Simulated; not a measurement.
# O4Au2La2, a composed functional: a self-consistent calculation at fixed positions

Program: an electronic-structure code (development build), plane waves with its own PAW datasets. The cell is a known structure type with other elements put in, at an estimated volume. It was generated, and needn't be a real material.

## Input

Lengths are in Å, energies in eV and positions fractional. Keys for the starting density, mixing and convergence are left out.

```yaml
crystal:
  lattice:
    - [1.757031, 3.043265, 0.0]
    - [-1.757031, 3.043265, 0.0]
    - [0.0, 0.0, 13.197728]
  atoms:
    - { symbol: O, position: [0.3333, 0.3334, 0.0841] }
    - { symbol: O, position: [0.6666, 0.6667, 0.5841] }
    - { symbol: O, position: [0.3333, 0.3334, 0.4159] }
    - { symbol: O, position: [0.6667, 0.6667, 0.9159] }
    - { symbol: Au, position: [0.3333, 0.3334, 0.25] }
    - { symbol: Au, position: [0.6666, 0.6667, 0.75] }
    - { symbol: La, position: [0.0, 0.0, 0.0] }
    - { symbol: La, position: [0.0, 0.0, 0.5] }
kpoints:
  mp_grid: { grid: [6, 6, 2], shift: [0.0, 0.0, 0.0] }
magnetization:
  spin_polarized: false
scf:
  occupations: { method: fermi_dirac }
  lower_state_search: "off"
hamiltonian:
  pseudopotentials: { kind: paw }
  xc: { exchange: { pbe: 0.24, rpw86: 0.76 }, correlation: vwn5 }
basis:
  ecutwfc: 420
```

## Result

- Free energy: -41650.7978 eV per cell, -5206.3497 eV per atom (its zero depends on the PAW datasets)
- Energy extrapolated to zero smearing: -41650.7977 eV per cell
- Valence electrons: 84
- k-points at the start of the run: 40
- Spin: not polarised

Electrons near each atom are the smooth valence density's integral over a sphere (radii in Å: O 0.95, Au 1.40, La 1.40). The spheres may overlap, only waves up to 11 Å⁻¹ are summed, and the values aren't ionic charges.

| Atom | Electrons |
|---|---|
| O 1 | 5.77 |
| O 2 | 5.77 |
| O 3 | 5.77 |
| O 4 | 5.77 |
| Au 5 | 17.65 |
| Au 6 | 17.65 |
| La 7 | 8.52 |
| La 8 | 8.52 |

Long-wave Fourier components of the smooth valence density, as its integral over the cell times exp(-iG·r), in electrons:

| h k l | d, Å | Re | Im |
|---|---|---|---|
| 0 0 2 | 6.599 | -5.58 | 0.00 |
| 0 0 4 | 3.299 | 25.3 | 0.00 |
| 0 1 0 | 3.043 | -12.6 | 0.01 |
| 1 0 0 | 3.043 | -12.6 | -0.01 |
| 1 1 0 | 3.043 | -12.5 | 0.00 |
| 0 1 1 | 2.965 | -27.9 | 0.01 |
| 0 1 -1 | 2.965 | 27.9 | -0.01 |
| 1 0 1 | 2.965 | -27.9 | -0.01 |
| 1 0 -1 | 2.965 | 27.9 | 0.01 |
| 1 1 1 | 2.965 | 27.9 | 0.00 |
| 1 1 -1 | 2.965 | -27.9 | 0.00 |
| 0 1 2 | 2.764 | 13.7 | 0.00 |
| 0 1 -2 | 2.764 | 13.7 | 0.00 |
| 1 0 2 | 2.764 | 13.7 | 0.00 |

This state isn't known to be the ground state.
